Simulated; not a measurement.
# Mg2Co2O6, a composed functional: a self-consistent calculation at fixed positions

Program: an electronic-structure code (development build), plane waves with its own PAW datasets. The cell is a known structure type with other elements put in, at an estimated volume. It was generated, and needn't be a real material.

## Input

Lengths are in Å, energies in eV and positions fractional. Keys for the starting density, mixing and convergence are left out.

```yaml
crystal:
  lattice:
    - [2.30752467, -4.46597546, 0.0]
    - [2.30752467, -1.63684853, -4.15519843]
    - [5.47546818, 0.0, 0.0]
  atoms:
    - { symbol: Mg, position: [0.642, 0.642, 0.074] }
    - { symbol: Mg, position: [0.358, 0.358, 0.926] }
    - { symbol: Co, position: [0.858, 0.858, 0.426] }
    - { symbol: Co, position: [0.142, 0.142, 0.574] }
    - { symbol: O, position: [0.055, 0.75, 0.75] }
    - { symbol: O, position: [0.445, 0.055, 0.75] }
    - { symbol: O, position: [0.75, 0.445, 0.75] }
    - { symbol: O, position: [0.945, 0.25, 0.25] }
    - { symbol: O, position: [0.555, 0.945, 0.25] }
    - { symbol: O, position: [0.25, 0.555, 0.25] }
kpoints:
  mp_grid: { grid: [4, 4, 4], shift: [0.0, 0.0, 0.5] }
magnetization:
  spin_polarized: false
scf:
  occupations: { method: fermi_dirac }
  lower_state_search: "off"
hamiltonian:
  pseudopotentials: { kind: paw }
  xc: { exchange: r2scan, correlation: pbe }
basis:
  ecutwfc: 500
```

## Result

- Free energy: -17526.1470 eV per cell, -1752.6147 eV per atom (its zero depends on the PAW datasets)
- Energy extrapolated to zero smearing: -17525.9746 eV per cell
- Valence electrons: 90
- k-points at the start of the run: 12
- Spin: not polarised

Electrons near each atom are the smooth valence density's integral over a sphere (radii in Å: Mg 1.40, Co 1.39, O 0.95). The spheres may overlap, only waves up to 11 Å⁻¹ are summed, and the values aren't ionic charges.

| Atom | Electrons |
|---|---|
| Mg 1 | 10.01 |
| Mg 2 | 10.01 |
| Co 3 | 16.86 |
| Co 4 | 16.86 |
| O 5 | 5.66 |
| O 6 | 5.66 |
| O 7 | 5.66 |
| O 8 | 5.66 |
| O 9 | 5.66 |
| O 10 | 5.66 |

Long-wave Fourier components of the smooth valence density, as its integral over the cell times exp(-iG·r), in electrons:

| h k l | d, Å | Re | Im |
|---|---|---|---|
| 0 0 1 | 4.643 | -11.1 | 0.00 |
| 0 1 0 | 4.155 | 7.55 | 0.00 |
| 1 0 0 | 4.155 | 7.55 | 0.00 |
| 1 1 1 | 4.155 | 7.55 | 0.00 |
| 0 1 1 | 3.692 | -12.1 | 0.00 |
| 1 0 1 | 3.692 | -12.1 | 0.00 |
| 1 1 0 | 3.692 | -12.1 | 0.00 |
| 0 1 -1 | 2.719 | -31.0 | 0.00 |
| 1 0 -1 | 2.719 | -31.0 | 0.00 |
| 1 1 2 | 2.719 | -31.0 | 0.00 |
| 1 2 1 | 2.513 | 24.2 | 0.00 |
| 2 1 1 | 2.513 | 24.2 | 0.00 |
| 1 -1 0 | 2.513 | 24.2 | 0.00 |
| 1 1 -1 | 2.346 | -2.21 | 0.00 |

This state isn't known to be the ground state.
